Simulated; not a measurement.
# Ti6As4Be2, r2SCAN: a self-consistent calculation at fixed positions

Program: an electronic-structure code (development build), plane waves with its own PAW datasets. The cell is a known structure type with other elements put in, at an estimated volume. It was generated, and needn't be a real material.

## Input

Lengths are in Å, energies in eV and positions fractional. Keys for the starting density, mixing and convergence are left out.

```yaml
crystal:
  lattice:
    - [1.691218, 2.929275, 0.0]
    - [-1.691218, 2.929275, 0.0]
    - [0.0, 0.0, 20.622726]
  atoms:
    - { symbol: Ti, position: [0.0, 0.0, 0.0] }
    - { symbol: Ti, position: [0.0, 0.0, 0.5] }
    - { symbol: As, position: [0.3333, 0.3334, 0.5701] }
    - { symbol: As, position: [0.6666, 0.6667, 0.0701] }
    - { symbol: As, position: [0.3333, 0.3334, 0.9299] }
    - { symbol: As, position: [0.6667, 0.6667, 0.4299] }
    - { symbol: Ti, position: [0.3333, 0.3334, 0.129] }
    - { symbol: Ti, position: [0.6666, 0.6667, 0.629] }
    - { symbol: Ti, position: [0.3333, 0.3334, 0.371] }
    - { symbol: Ti, position: [0.6667, 0.6667, 0.871] }
    - { symbol: Be, position: [0.0, 0.0, 0.25] }
    - { symbol: Be, position: [0.0, 0.0, 0.75] }
kpoints:
  mp_grid: { grid: [6, 6, 1], shift: [0.0, 0.0, 0.5] }
magnetization:
  spin_polarized: false
scf:
  occupations: { method: fermi_dirac }
  lower_state_search: "off"
hamiltonian:
  pseudopotentials: { kind: paw }
  xc: r2scan
basis:
  ecutwfc: 500
```

## Result

- Free energy: -34671.2850 eV per cell, -2889.2738 eV per atom (its zero depends on the PAW datasets)
- Energy extrapolated to zero smearing: -34671.1523 eV per cell
- Valence electrons: 136
- k-points at the start of the run: 13
- Spin: not polarised

Electrons near each atom are the smooth valence density's integral over a sphere (radii in Å: Ti 1.40, As 1.40, Be 1.31). The spheres may overlap, only waves up to 11 Å⁻¹ are summed, and the values aren't ionic charges.

| Atom | Electrons |
|---|---|
| Ti 1 | 11.49 |
| Ti 2 | 11.49 |
| As 3 | 15.03 |
| As 4 | 15.03 |
| As 5 | 15.03 |
| As 6 | 15.03 |
| Ti 7 | 11.17 |
| Ti 8 | 11.17 |
| Ti 9 | 11.17 |
| Ti 10 | 11.17 |
| Be 11 | 1.14 |
| Be 12 | 1.14 |

Long-wave Fourier components of the smooth valence density, as its integral over the cell times exp(-iG·r), in electrons:

| h k l | d, Å | Re | Im |
|---|---|---|---|
| 0 0 2 | 10.311 | 53.6 | 0.00 |
| 0 0 4 | 5.156 | -26.8 | 0.00 |
| 0 0 6 | 3.437 | -19.1 | 0.00 |
| 0 1 0 | 2.929 | -18.9 | 0.01 |
| 1 0 0 | 2.929 | -18.9 | -0.01 |
| 1 1 0 | 2.929 | -18.9 | 0.01 |
| 0 1 1 | 2.900 | -2.97 | 0.00 |
| 0 1 -1 | 2.900 | 2.97 | 0.00 |
| 1 0 1 | 2.900 | -2.97 | 0.00 |
| 1 0 -1 | 2.900 | 2.96 | 0.00 |
| 1 1 1 | 2.900 | 2.97 | 0.00 |
| 1 1 -1 | 2.900 | -2.96 | 0.00 |
| 0 1 2 | 2.818 | 1.49 | 0.00 |
| 0 1 -2 | 2.818 | 1.49 | 0.00 |

This state isn't known to be the ground state.
